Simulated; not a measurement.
# Pr2Bi2, PBE: a self-consistent calculation at fixed positions

Program: an electronic-structure code (development build), plane waves with its own PAW datasets. The cell matches entry 9008699 of the Crystallography Open Database, at 0.981 times its volume per atom.

## Input

Lengths are in Å, energies in eV and positions fractional. Keys for the starting density, mixing and convergence are left out.

```yaml
crystal:
  lattice:
    - [3.20292522, 6.40585045, 3.20292522]
    - [3.20292522, 0.0, 3.20292522]
    - [-3.20292522, 0.0, 3.20292522]
  atoms:
    - { symbol: Pr, position: [0.0, 0.0, 0.0], spin: 2.0 }
    - { symbol: Pr, position: [0.5, 0.0, 0.5], spin: 2.0 }
    - { symbol: Bi, position: [0.0, 0.5, 0.5] }
    - { symbol: Bi, position: [0.5, 0.5, 0.0] }
kpoints:
  mp_grid: { grid: [3, 5, 4], shift: [0.5, 0.0, 0.0] }
magnetization:
  spin_polarized: true
scf:
  occupations: { method: fermi_dirac }
hamiltonian:
  pseudopotentials: { kind: paw }
  xc: pbe
basis:
  ecutwfc: 420
```

## Result

- Free energy: -38665.8479 eV per cell, -9666.4620 eV per atom (its zero depends on the PAW datasets)
- Energy extrapolated to zero smearing: -38665.6676 eV per cell
- Valence electrons: 56
- k-points at the start of the run: 31 (the crystal's symmetry wasn't imposed)
- Spin: collinear
- Total spin moment of the cell: about 4.1 μB

Electrons near each atom are the smooth valence density's integral over a sphere (radii in Å: Pr 1.40, Bi 1.40). The spheres may overlap, only waves up to 11 Å⁻¹ are summed, and the values aren't ionic charges. The spin moments are the program's own, from other spheres that don't overlap.

| Atom | Electrons | Spin moment, μB |
|---|---|---|
| Pr 1 | 10.42 | 2.08 |
| Pr 2 | 10.42 | 2.08 |
| Bi 3 | 13.08 | -0.06 |
| Bi 4 | 13.08 | -0.06 |

Long-wave Fourier components of the smooth valence density, as its integral over the cell times exp(-iG·r), in electrons:

| h k l | d, Å | Re | Im |
|---|---|---|---|
| 1 0 1 | 3.698 | -4.98 | 0.00 |
| 1 0 -1 | 3.698 | -4.98 | 0.00 |
| 2 1 0 | 3.698 | -4.98 | 0.00 |
| 0 1 0 | 3.698 | -4.98 | 0.00 |
| 2 0 0 | 3.203 | 29.2 | 0.00 |
| 1 1 1 | 3.203 | 29.2 | 0.00 |
| 1 1 -1 | 3.203 | 29.2 | 0.00 |
| 1 -1 -1 | 2.265 | 17.6 | 0.00 |
| 3 1 -1 | 2.265 | 17.6 | 0.00 |
| 1 -1 1 | 2.265 | 17.6 | 0.00 |
| 3 1 1 | 2.265 | 17.6 | 0.00 |
| 0 0 2 | 2.265 | 17.6 | 0.00 |
| 2 2 0 | 2.265 | 17.6 | 0.00 |
| 3 0 -1 | 1.931 | -3.49 | 0.00 |

This state isn't known to be the ground state. An open f shell has many self-consistent states, and a run often ends in a higher one.
